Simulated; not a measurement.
# Ba8H8BrI7, a composed functional: a self-consistent calculation at fixed positions

Program: an electronic-structure code (development build), plane waves with its own PAW datasets. The cell is a crystal's, with a point defect. It was generated, and needn't be a real material.

## Input

Lengths are in Å, energies in eV and positions fractional. Keys for the starting density, mixing and convergence are left out.

```yaml
crystal:
  lattice:
    - [4.498546, 4.595135, -7.524688]
    - [-0.114918, 9.45672, 0.092995]
    - [4.617693, 0.018307, 7.609044]
  atoms:
    - { symbol: Ba, position: [0.399983, 0.050376, 0.571071] }
    - { symbol: Ba, position: [0.429271, 0.502874, 0.629567] }
    - { symbol: Ba, position: [0.920567, 0.250761, 0.136468] }
    - { symbol: Ba, position: [0.951345, 0.768403, 0.12779] }
    - { symbol: Ba, position: [0.301618, 0.329665, 0.157914] }
    - { symbol: Ba, position: [0.33577, 0.866631, 0.181076] }
    - { symbol: Ba, position: [0.840386, 0.075518, 0.660371] }
    - { symbol: Ba, position: [0.841435, 0.58589, 0.689081] }
    - { symbol: H, position: [0.025946, 0.00521, 0.991468] }
    - { symbol: H, position: [0.007548, 0.514645, 0.962378] }
    - { symbol: H, position: [0.51754, 0.286961, 0.533515] }
    - { symbol: H, position: [0.504272, 0.754955, 0.530371] }
    - { symbol: H, position: [0.230894, 0.128224, 0.233802] }
    - { symbol: H, position: [0.228726, 0.643878, 0.249978] }
    - { symbol: H, position: [0.719828, 0.378014, 0.759828] }
    - { symbol: H, position: [0.779539, 0.855589, 0.752108] }
    - { symbol: Br, position: [0.111857, 0.213333, 0.808068] }
    - { symbol: I, position: [0.172618, 0.670135, 0.856229] }
    - { symbol: I, position: [0.678712, 0.409304, 0.318881] }
    - { symbol: I, position: [0.66328, 0.932869, 0.33165] }
    - { symbol: I, position: [0.102325, 0.457978, 0.398746] }
    - { symbol: I, position: [0.119557, 0.924882, 0.442231] }
    - { symbol: I, position: [0.59748, 0.208321, 0.904092] }
    - { symbol: I, position: [0.652433, 0.699528, 0.937287] }
kpoints:
  mp_grid: { grid: [3, 3, 3], shift: [0.0, 0.5, 0.0] }
magnetization:
  spin_polarized: false
scf:
  occupations: { method: fermi_dirac }
  lower_state_search: "off"
hamiltonian:
  pseudopotentials: { kind: paw }
  xc: { exchange: r2scan, correlation: pbe }
basis:
  ecutwfc: 500
```

## Result

- Free energy: -103356.5582 eV per cell, -4306.5233 eV per atom (its zero depends on the PAW datasets)
- Energy extrapolated to zero smearing: -103356.5582 eV per cell
- Valence electrons: 214
- k-points at the start of the run: 14
- Spin: not polarised

Electrons near each atom are the smooth valence density's integral over a sphere (radii in Å: Ba 1.40, H 0.66, Br 1.40, I 1.40). The spheres may overlap, only waves up to 11 Å⁻¹ are summed, and the values aren't ionic charges.

| Atom | Electrons |
|---|---|
| Ba 1 | 7.34 |
| Ba 2 | 7.46 |
| Ba 3 | 7.38 |
| Ba 4 | 7.44 |
| Ba 5 | 7.36 |
| Ba 6 | 7.36 |
| Ba 7 | 7.35 |
| Ba 8 | 7.41 |
| H 9 | 0.66 |
| H 10 | 0.70 |
| H 11 | 0.68 |
| H 12 | 0.64 |
| H 13 | 0.71 |
| H 14 | 0.67 |
| H 15 | 0.66 |
| H 16 | 0.65 |
| Br 17 | 6.15 |
| I 18 | 15.17 |
| I 19 | 15.16 |
| I 20 | 15.19 |
| I 21 | 15.24 |
| I 22 | 15.21 |
| I 23 | 15.23 |
| I 24 | 15.20 |

Long-wave Fourier components of the smooth valence density, as the integral over the cell of the density times exp(-iG·r), in electrons:

| h k l | d, Å | Re | Im |
|---|---|---|---|
| 0 1 0 | 8.205 | -5.11 | 5.63 |
| 1 1 0 | 7.980 | 1.93 | 12.3 |
| 0 0 1 | 7.880 | -3.40 | -11.2 |
| 1 0 0 | 7.820 | 2.58 | 8.47 |
| 1 0 -1 | 7.589 | -8.25 | 15.9 |
| 0 1 1 | 6.495 | -13.6 | 0.00 |
| 1 1 -1 | 6.459 | 7.95 | -2.61 |
| 0 1 -1 | 5.115 | -3.52 | 10.7 |
| 1 1 1 | 5.022 | -10.2 | 11.4 |
| 1 -1 -1 | 4.971 | -2.40 | -1.38 |
| 2 1 -1 | 4.855 | -6.00 | -7.28 |
| 1 2 0 | 4.727 | 8.04 | -8.27 |
| 1 -1 0 | 4.627 | -11.7 | -6.67 |
| 1 0 1 | 4.586 | -7.46 | 6.63 |

This state isn't known to be the ground state.
